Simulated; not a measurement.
# LaCuFe3, PBE with spin-orbit coupling: a self-consistent calculation at fixed positions

Program: an electronic-structure code (development build), plane waves with its own PAW datasets. The cell is a known structure type with other elements put in, then strained and with its atoms displaced. It was generated, and needn't be a real material.

## Input

Lengths are in Å, energies in eV and positions fractional. Keys for the starting density, mixing and convergence are left out.

```yaml
crystal:
  lattice:
    - [0.00126, 3.921506, -0.100665]
    - [3.83214, 0.00126, 0.143896]
    - [1.741215, 2.084147, -4.803653]
  atoms:
    - { symbol: La, position: [0.13956, 0.129214, 0.721119] }
    - { symbol: Cu, position: [0.520514, 0.515121, 0.95371] }
    - { symbol: Fe, position: [0.864729, 0.371966, 0.255398] }
    - { symbol: Fe, position: [0.368282, 0.878007, 0.233871] }
    - { symbol: Fe, position: [0.743648, 0.756051, 0.496576] }
kpoints:
  mp_grid: { grid: [5, 5, 4], shift: [0.0, 0.5, 0.5] }
magnetization:
  noncollinear: true
  spin_orbit: true
scf:
  occupations: { method: gaussian, width: 0.036 }
hamiltonian:
  pseudopotentials: { kind: paw_fr }
  xc: pbe
basis:
  ecutwfc: 420
```

## Result

- Free energy: -26320.6845 eV per cell, -5264.1369 eV per atom (its zero depends on the PAW datasets)
- Energy extrapolated to zero smearing: -26320.6809 eV per cell
- Valence electrons: 78
- k-points at the start of the run: 50
- Spin: spinor wavefunctions, with every site's spin moment under 0.01 μB

Electrons near each atom are the smooth valence density's integral over a sphere (radii in Å: La 1.40, Cu 1.40, Fe 1.40). The spheres may overlap, only waves up to 11 Å⁻¹ are summed, and the values aren't ionic charges.

| Atom | Electrons |
|---|---|
| La 1 | 8.44 |
| Cu 2 | 19.15 |
| Fe 3 | 16.03 |
| Fe 4 | 15.97 |
| Fe 5 | 16.36 |

Long-wave Fourier components of the smooth valence density, as its integral over the cell times exp(-iG·r), in electrons:

| h k l | d, Å | Re | Im |
|---|---|---|---|
| 0 0 1 | 4.811 | 1.95 | -16.1 |
| 1 0 1 | 3.695 | -12.2 | -12.1 |
| 0 1 0 | 3.648 | -11.1 | 9.85 |
| 1 0 0 | 3.565 | -12.8 | 10.7 |
| 0 1 1 | 3.467 | -11.5 | -10.4 |
| 1 1 1 | 2.741 | 6.55 | -0.48 |
| 1 -1 0 | 2.732 | 6.44 | -1.03 |
| 0 1 -1 | 2.552 | -14.2 | -5.58 |
| 1 0 2 | 2.546 | -17.4 | 7.37 |
| 1 -1 1 | 2.471 | 0.66 | 25.0 |
| 1 0 -1 | 2.422 | -15.0 | -6.99 |
| 0 0 2 | 2.405 | -1.20 | 5.42 |
| 1 1 0 | 2.400 | 3.53 | -25.0 |
| 0 1 2 | 2.373 | -11.8 | 3.32 |

A later search on this cell and these settings reached a state 137 meV per atom lower, so the state above isn't the ground state.
